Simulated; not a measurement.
# Ge2Nb6, PBE: a self-consistent calculation at fixed positions

Program: an electronic-structure code (development build), plane waves with its own PAW datasets. The cell is a slab in vacuum. It was generated, and needn't be a real material.

## Input

Lengths are in Å, energies in eV and positions fractional. Keys for the starting density, mixing and convergence are left out.

```yaml
crystal:
  lattice:
    - [5.071753, 0.0, 0.0]
    - [-0.067551, 5.174127, 0.0]
    - [0.0, 0.0, 16.123398]
  atoms:
    - { symbol: Ge, position: [0.984331, 0.994543, 0.124166] }
    - { symbol: Ge, position: [0.505388, 0.514329, 0.279398] }
    - { symbol: Nb, position: [0.007393, 0.493736, 0.201419] }
    - { symbol: Nb, position: [0.755954, 0.999888, 0.279068] }
    - { symbol: Nb, position: [0.003572, 0.50426, 0.037747] }
    - { symbol: Nb, position: [0.249432, 0.996989, 0.272428] }
    - { symbol: Nb, position: [0.50069, 0.740983, 0.125279] }
    - { symbol: Nb, position: [0.497472, 0.260873, 0.121925] }
kpoints:
  mp_grid: { grid: [4, 4, 1], shift: [0.5, 0.0, 0.0] }
magnetization:
  spin_polarized: false
scf:
  occupations: { method: fermi_dirac }
  lower_state_search: "off"
hamiltonian:
  pseudopotentials: { kind: paw }
  xc: pbe
basis:
  ecutwfc: 420
```

## Result

- Free energy: -35898.8600 eV per cell, -4487.3575 eV per atom (its zero depends on the PAW datasets)
- Energy extrapolated to zero smearing: -35898.6849 eV per cell
- Valence electrons: 106
- k-points at the start of the run: 8
- Spin: not polarised

Electrons near each atom are the smooth valence density's integral over a sphere (radii in Å: Ge 1.40, Nb 1.40). The spheres may overlap, only waves up to 11 Å⁻¹ are summed, and the values aren't ionic charges.

| Atom | Electrons |
|---|---|
| Ge 1 | 13.15 |
| Ge 2 | 13.04 |
| Nb 3 | 11.34 |
| Nb 4 | 11.51 |
| Nb 5 | 11.19 |
| Nb 6 | 11.54 |
| Nb 7 | 11.49 |
| Nb 8 | 11.44 |

Long-wave Fourier components of the smooth valence density, as the integral over the cell of the density times exp(-iG·r), in electrons:

| h k l | d, Å | Re | Im |
|---|---|---|---|
| 0 0 1 | 16.123 | 37.4 | -81.1 |
| 0 0 2 | 8.062 | -33.2 | -36.7 |
| 0 0 3 | 5.375 | -7.36 | 4.46 |
| 0 1 0 | 5.174 | -1.35 | 1.60 |
| 1 0 0 | 5.071 | 0.16 | 0.73 |
| 0 1 1 | 4.927 | -4.51 | -3.40 |
| 0 1 -1 | 4.927 | -7.30 | 3.54 |
| 1 0 1 | 4.838 | 9.37 | 4.93 |
| 1 0 -1 | 4.838 | 8.28 | -5.06 |
| 0 1 2 | 4.354 | -7.68 | 0.01 |
| 0 1 -2 | 4.354 | -7.45 | -2.03 |
| 1 0 2 | 4.293 | 10.4 | -6.52 |
| 1 0 -2 | 4.293 | 10.8 | 6.64 |
| 0 0 4 | 4.031 | 1.78 | -17.9 |

This state isn't known to be the ground state.
